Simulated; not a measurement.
# CoZn7F16, r2SCAN: a self-consistent calculation at fixed positions

Program: an electronic-structure code (development build), plane waves with its own PAW datasets. The cell is a crystal's, with a point defect. It was generated, and needn't be a real material.

## Input

Lengths are in Å, energies in eV and positions fractional. Keys for the starting density, mixing and convergence are left out.

```yaml
crystal:
  lattice:
    - [4.7135666, 4.7135666, 0.0]
    - [-4.7135666, 4.7135666, 0.0]
    - [0.0, 0.0, 6.22190791]
  atoms:
    - { symbol: Co, position: [0.0, 0.0, 0.0], spin: 4.0 }
    - { symbol: Zn, position: [0.0, 0.0, 0.5] }
    - { symbol: Zn, position: [0.5, 0.5, 0.0] }
    - { symbol: Zn, position: [0.5, 0.5, 0.5] }
    - { symbol: Zn, position: [0.5, 0.0, 0.25] }
    - { symbol: Zn, position: [0.5, 0.0, 0.75] }
    - { symbol: Zn, position: [0.0, 0.5, 0.25] }
    - { symbol: Zn, position: [0.0, 0.5, 0.75] }
    - { symbol: F, position: [0.304, 0.0, 0.0] }
    - { symbol: F, position: [0.304, 0.0, 0.5] }
    - { symbol: F, position: [0.804, 0.5, 0.0] }
    - { symbol: F, position: [0.804, 0.5, 0.5] }
    - { symbol: F, position: [0.696, 0.0, 0.0] }
    - { symbol: F, position: [0.696, 0.0, 0.5] }
    - { symbol: F, position: [0.196, 0.5, 0.0] }
    - { symbol: F, position: [0.196, 0.5, 0.5] }
    - { symbol: F, position: [0.5, 0.696, 0.25] }
    - { symbol: F, position: [0.5, 0.696, 0.75] }
    - { symbol: F, position: [0.0, 0.196, 0.25] }
    - { symbol: F, position: [0.0, 0.196, 0.75] }
    - { symbol: F, position: [0.5, 0.304, 0.25] }
    - { symbol: F, position: [0.5, 0.304, 0.75] }
    - { symbol: F, position: [0.0, 0.804, 0.25] }
    - { symbol: F, position: [0.0, 0.804, 0.75] }
kpoints:
  mp_grid: { grid: [3, 3, 3], shift: [0.5, 0.5, 0.0] }
magnetization:
  spin_polarized: true
scf:
  occupations: { method: gaussian, width: 0.0195 }
hamiltonian:
  pseudopotentials: { kind: paw }
  xc: r2scan
basis:
  ecutwfc: 500
total_charge: 1
```

## Result

- Free energy: -41386.4938 eV per cell, -1724.4372 eV per atom (its zero depends on the PAW datasets)
- Energy extrapolated to zero smearing: -41386.4934 eV per cell
- Valence electrons: 212
- k-points at the start of the run: 8
- Spin: collinear

Electrons near each atom are the smooth valence density's integral over a sphere (radii in Å: Co 1.39, Zn 1.40, F 0.96). The spheres may overlap, only waves up to 11 Å⁻¹ are summed, and the values aren't ionic charges. The spin moments are the program's own, from other spheres that don't overlap.

| Atom | Electrons | Spin moment, μB |
|---|---|---|
| Co 1 | 16.23 | 3.10 |
| Zn 2 | 11.57 | 0.00 |
| Zn 3 | 11.57 | 0.01 |
| Zn 4 | 11.56 | 0.02 |
| Zn 5 | 11.55 | 0.02 |
| Zn 6 | 11.55 | 0.02 |
| Zn 7 | 11.56 | 0.01 |
| Zn 8 | 11.56 | 0.01 |
| F 9 | 6.74 | 0.12 |
| F 10 | 6.76 | 0.01 |
| F 11 | 6.76 | 0.01 |
| F 12 | 6.76 | 0.01 |
| F 13 | 6.74 | 0.12 |
| F 14 | 6.76 | 0.01 |
| F 15 | 6.76 | 0.01 |
| F 16 | 6.76 | 0.01 |
| F 17 | 6.76 | 0.01 |
| F 18 | 6.76 | 0.01 |
| F 19 | 6.75 | 0.09 |
| F 20 | 6.75 | 0.09 |
| F 21 | 6.76 | 0.01 |
| F 22 | 6.76 | 0.01 |
| F 23 | 6.75 | 0.09 |
| F 24 | 6.75 | 0.09 |

Long-wave Fourier components of the smooth valence density, as its integral over the cell times exp(-iG·r), in electrons:

| h k l | d, Å | Re | Im |
|---|---|---|---|
| 0 1 0 | 6.666 | 4.46 | 0.00 |
| 1 0 0 | 6.666 | 4.55 | 0.00 |
| 0 0 1 | 6.222 | 4.50 | 0.00 |
| 1 1 0 | 4.714 | 4.40 | 0.00 |
| 1 -1 0 | 4.714 | 4.40 | 0.00 |
| 0 1 1 | 4.548 | 4.21 | 0.00 |
| 0 1 -1 | 4.548 | 4.21 | 0.00 |
| 1 0 1 | 4.548 | 4.40 | 0.00 |
| 1 0 -1 | 4.548 | 4.40 | 0.00 |
| 1 1 1 | 3.757 | 4.17 | 0.00 |
| 1 1 -1 | 3.757 | 4.17 | 0.00 |
| 1 -1 1 | 3.757 | 4.17 | 0.00 |
| 1 -1 -1 | 3.757 | 4.17 | 0.00 |
| 0 2 0 | 3.333 | 84.3 | 0.00 |

A later search on this cell and these settings reached a lower state, so the state above isn't the ground state.
